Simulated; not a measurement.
# K2InNaF6, a composed functional: a self-consistent calculation at fixed positions

Program: an electronic-structure code (development build), plane waves with its own PAW datasets. The cell is a known structure type with other elements put in, at an estimated volume. It was generated, and needn't be a real material.

## Input

Lengths are in Å, energies in eV and positions fractional. Keys for the starting density, mixing and convergence are left out.

```yaml
crystal:
  lattice:
    - [0.0, 4.326152, 4.326152]
    - [4.326152, 0.0, 4.326152]
    - [4.326152, 4.326152, 0.0]
  atoms:
    - { symbol: K, position: [0.25, 0.25, 0.25] }
    - { symbol: K, position: [0.75, 0.75, 0.75] }
    - { symbol: In, position: [0.0, 0.0, 0.0] }
    - { symbol: Na, position: [0.5, 0.5, 0.5] }
    - { symbol: F, position: [0.771, 0.229, 0.229] }
    - { symbol: F, position: [0.229, 0.771, 0.229] }
    - { symbol: F, position: [0.229, 0.771, 0.771] }
    - { symbol: F, position: [0.771, 0.229, 0.771] }
    - { symbol: F, position: [0.229, 0.229, 0.771] }
    - { symbol: F, position: [0.771, 0.771, 0.229] }
kpoints:
  mp_grid: { grid: [4, 4, 4], shift: [0.0, 0.0, 0.0] }
magnetization:
  spin_polarized: false
scf:
  occupations: { method: fermi_dirac }
  lower_state_search: "off"
hamiltonian:
  pseudopotentials: { kind: paw }
  xc: { exchange: { pbe: 0.53, b88: 0.47 }, correlation: pbe }
basis:
  ecutwfc: 420
```

## Result

- Free energy: -15038.2428 eV per cell, -1503.8243 eV per atom (its zero depends on the PAW datasets)
- Energy extrapolated to zero smearing: -15038.2428 eV per cell
- Valence electrons: 82
- k-points at the start of the run: 8
- Spin: not polarised

Electrons near each atom are the smooth valence density's integral over a sphere (radii in Å: K 1.40, In 1.40, Na 1.40, F 0.96). The spheres may overlap, only waves up to 11 Å⁻¹ are summed, and the values aren't ionic charges.

| Atom | Electrons |
|---|---|
| K 1 | 7.79 |
| K 2 | 7.79 |
| In 3 | 12.33 |
| Na 4 | 8.34 |
| F 5 | 6.75 |
| F 6 | 6.75 |
| F 7 | 6.75 |
| F 8 | 6.75 |
| F 9 | 6.75 |
| F 10 | 6.75 |

Long-wave Fourier components of the smooth valence density, as its integral over the cell times exp(-iG·r), in electrons:

| h k l | d, Å | Re | Im |
|---|---|---|---|
| 0 0 1 | 4.995 | 7.52 | 0.00 |
| 0 1 0 | 4.995 | 7.52 | 0.00 |
| 1 0 0 | 4.995 | 7.52 | 0.00 |
| 1 1 1 | 4.995 | 7.52 | 0.00 |
| 0 1 1 | 4.326 | 17.2 | 0.00 |
| 1 0 1 | 4.326 | 17.2 | 0.00 |
| 1 1 0 | 4.326 | 17.2 | 0.00 |
| 1 1 2 | 3.059 | 14.2 | 0.00 |
| 1 -1 0 | 3.059 | 14.2 | 0.00 |
| 0 1 -1 | 3.059 | 14.2 | 0.00 |
| 1 0 -1 | 3.059 | 14.2 | 0.00 |
| 1 2 1 | 3.059 | 14.2 | 0.00 |
| 2 1 1 | 3.059 | 14.2 | 0.00 |
| 0 1 2 | 2.609 | -0.86 | 0.00 |

This state isn't known to be the ground state.
